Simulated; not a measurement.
# SeH2, a composed functional: a self-consistent calculation at fixed positions

Program: an electronic-structure code (development build), plane waves with its own PAW datasets. The system is an isolated atom, molecule or cluster in a periodic box.

## Input

Lengths are in Å, energies in eV and positions fractional. Keys for the starting density, mixing and convergence are left out.

```yaml
crystal:
  lattice:
    - [12.461393, 0.0, 0.0]
    - [0.0, 12.391692, 0.0]
    - [0.0, 0.0, 13.305549]
  atoms:
    - { symbol: Se, position: [0.454687191, 0.513249382, 0.518146838] }
    - { symbol: H, position: [0.545312809, 0.457244735, 0.574159931] }
    - { symbol: H, position: [0.518949579, 0.542755265, 0.425840069] }
kpoints:
  mp_grid: { grid: [1, 1, 1], shift: [0.0, 0.0, 0.0] }
magnetization:
  spin_polarized: false
scf:
  occupations: { method: fixed }
  lower_state_search: "off"
hamiltonian:
  pseudopotentials: { kind: paw }
  xc: { exchange: { rpbe: 0.25, pbe: 0.75 }, correlation: lda }
basis:
  ecutwfc: 420
```

## Result

- Free energy: -5542.1065 eV per cell, -1847.3688 eV per atom (its zero depends on the PAW datasets)
- Valence electrons: 18
- k-points at the start of the run: 1
- Spin: not polarised

Electrons near each atom are the smooth valence density's integral over a sphere (radii in Å: Se 1.40, H 0.66). The spheres may overlap, only waves up to 11 Å⁻¹ are summed, and the values aren't ionic charges.

| Atom | Electrons |
|---|---|
| Se 1 | 15.16 |
| H 2 | 0.68 |
| H 3 | 0.68 |

Long-wave Fourier components of the smooth valence density, as its integral over the cell times exp(-iG·r), in electrons:

| h k l | d, Å | Re | Im |
|---|---|---|---|
| 0 0 1 | 13.306 | -17.3 | 1.79 |
| 1 0 0 | 12.461 | -16.8 | -4.03 |
| 0 1 0 | 12.392 | -17.3 | 1.30 |
| 1 0 1 | 9.095 | 16.6 | 2.29 |
| 1 0 -1 | 9.095 | 15.8 | 5.61 |
| 0 1 1 | 9.068 | 16.7 | -2.98 |
| 0 1 -1 | 9.068 | 16.7 | 0.47 |
| 1 1 0 | 8.787 | 16.6 | 2.68 |
| 1 -1 0 | 8.787 | 15.9 | 5.14 |
| 1 1 1 | 7.332 | -16.4 | -0.95 |
| 1 1 -1 | 7.332 | -15.6 | -4.34 |
| 1 -1 1 | 7.332 | -15.7 | -3.51 |
| 1 -1 -1 | 7.332 | -14.9 | -6.54 |
| 0 0 2 | 6.653 | 15.4 | -3.32 |

This state isn't known to be the ground state.
